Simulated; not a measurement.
# Cu4Sb4S8, PBEsol: a self-consistent calculation at fixed positions

Program: an electronic-structure code (development build), plane waves with its own PAW datasets. The cell is a slab in vacuum. It was generated, and needn't be a real material.

## Input

Lengths are in Å, energies in eV and positions fractional. Keys for the starting density, mixing and convergence are left out.

```yaml
crystal:
  lattice:
    - [14.714906, 0.0, 0.0]
    - [-0.028444, 6.099604, 0.0]
    - [0.0, 0.0, 19.37215724]
  atoms:
    - { symbol: Cu, position: [0.17236, 0.743679, 0.46029269] }
    - { symbol: Cu, position: [0.697636, 0.758803, 0.55715399] }
    - { symbol: Cu, position: [0.329161, 0.222109, 0.44545464] }
    - { symbol: Cu, position: [0.827475, 0.237761, 0.54659114] }
    - { symbol: Sb, position: [0.071204, 0.255388, 0.54684501] }
    - { symbol: Sb, position: [0.574921, 0.251766, 0.43877406] }
    - { symbol: Sb, position: [0.428813, 0.73593, 0.54589156] }
    - { symbol: Sb, position: [0.933394, 0.807202, 0.44930553] }
    - { symbol: S, position: [0.093401, 0.625402, 0.56122595] }
    - { symbol: S, position: [0.600907, 0.905675, 0.44153457] }
    - { symbol: S, position: [0.404094, 0.064875, 0.5466161] }
    - { symbol: S, position: [0.91537, 0.364816, 0.46097586] }
    - { symbol: S, position: [0.182995, 0.161231, 0.44584686] }
    - { symbol: S, position: [0.67104, 0.361893, 0.55107101] }
    - { symbol: S, position: [0.326703, 0.627754, 0.44468517] }
    - { symbol: S, position: [0.821614, 0.902668, 0.54610336] }
kpoints:
  mp_grid: { grid: [2, 3, 1], shift: [0.0, 0.5, 0.0] }
magnetization:
  spin_polarized: false
scf:
  occupations: { method: methfessel_paxton, width: 0.0103 }
  lower_state_search: "off"
hamiltonian:
  pseudopotentials: { kind: paw }
  xc: pbesol
efield:
  axis: 3
  dipole_correction: true
  amplitude: -0.112
basis:
  ecutwfc: 420
```

## Result

- Free energy: -59060.7211 eV per cell, -3691.2951 eV per atom (its zero depends on the PAW datasets)
- Energy extrapolated to zero smearing: -59060.7211 eV per cell
- Valence electrons: 184
- k-points at the start of the run: 4
- Spin: not polarised

Electrons near each atom are the smooth valence density's integral over a sphere (radii in Å: Cu 1.40, Sb 1.40, S 1.32). The spheres may overlap, only waves up to 11 Å⁻¹ are summed, and the values aren't ionic charges.

| Atom | Electrons |
|---|---|
| Cu 1 | 18.22 |
| Cu 2 | 18.49 |
| Cu 3 | 18.38 |
| Cu 4 | 18.77 |
| Sb 5 | 13.00 |
| Sb 6 | 13.13 |
| Sb 7 | 13.32 |
| Sb 8 | 12.79 |
| S 9 | 5.30 |
| S 10 | 5.37 |
| S 11 | 5.58 |
| S 12 | 5.17 |
| S 13 | 5.24 |
| S 14 | 5.16 |
| S 15 | 5.19 |
| S 16 | 5.62 |

Long-wave Fourier components of the smooth valence density, as its integral over the cell times exp(-iG·r), in electrons:

| h k l | d, Å | Re | Im |
|---|---|---|---|
| 0 0 1 | 19.372 | -172 | -0.60 |
| 1 0 0 | 14.715 | 2.70 | 0.93 |
| 1 0 1 | 11.718 | -18.4 | 2.33 |
| 1 0 -1 | 11.718 | 11.9 | -3.38 |
| 0 0 2 | 9.686 | 140 | 0.83 |
| 1 0 2 | 8.091 | 33.1 | -5.37 |
| 1 0 -2 | 8.091 | -23.6 | 4.16 |
| 2 0 0 | 7.357 | -15.4 | 2.85 |
| 2 0 1 | 6.878 | 14.9 | -5.72 |
| 2 0 -1 | 6.878 | 14.6 | -0.63 |
| 0 0 3 | 6.457 | -94.0 | -0.51 |
| 0 1 0 | 6.100 | 9.31 | -1.60 |
| 1 0 3 | 5.913 | -44.5 | 7.38 |
| 1 0 -3 | 5.913 | 31.4 | -2.98 |

This state isn't known to be the ground state.
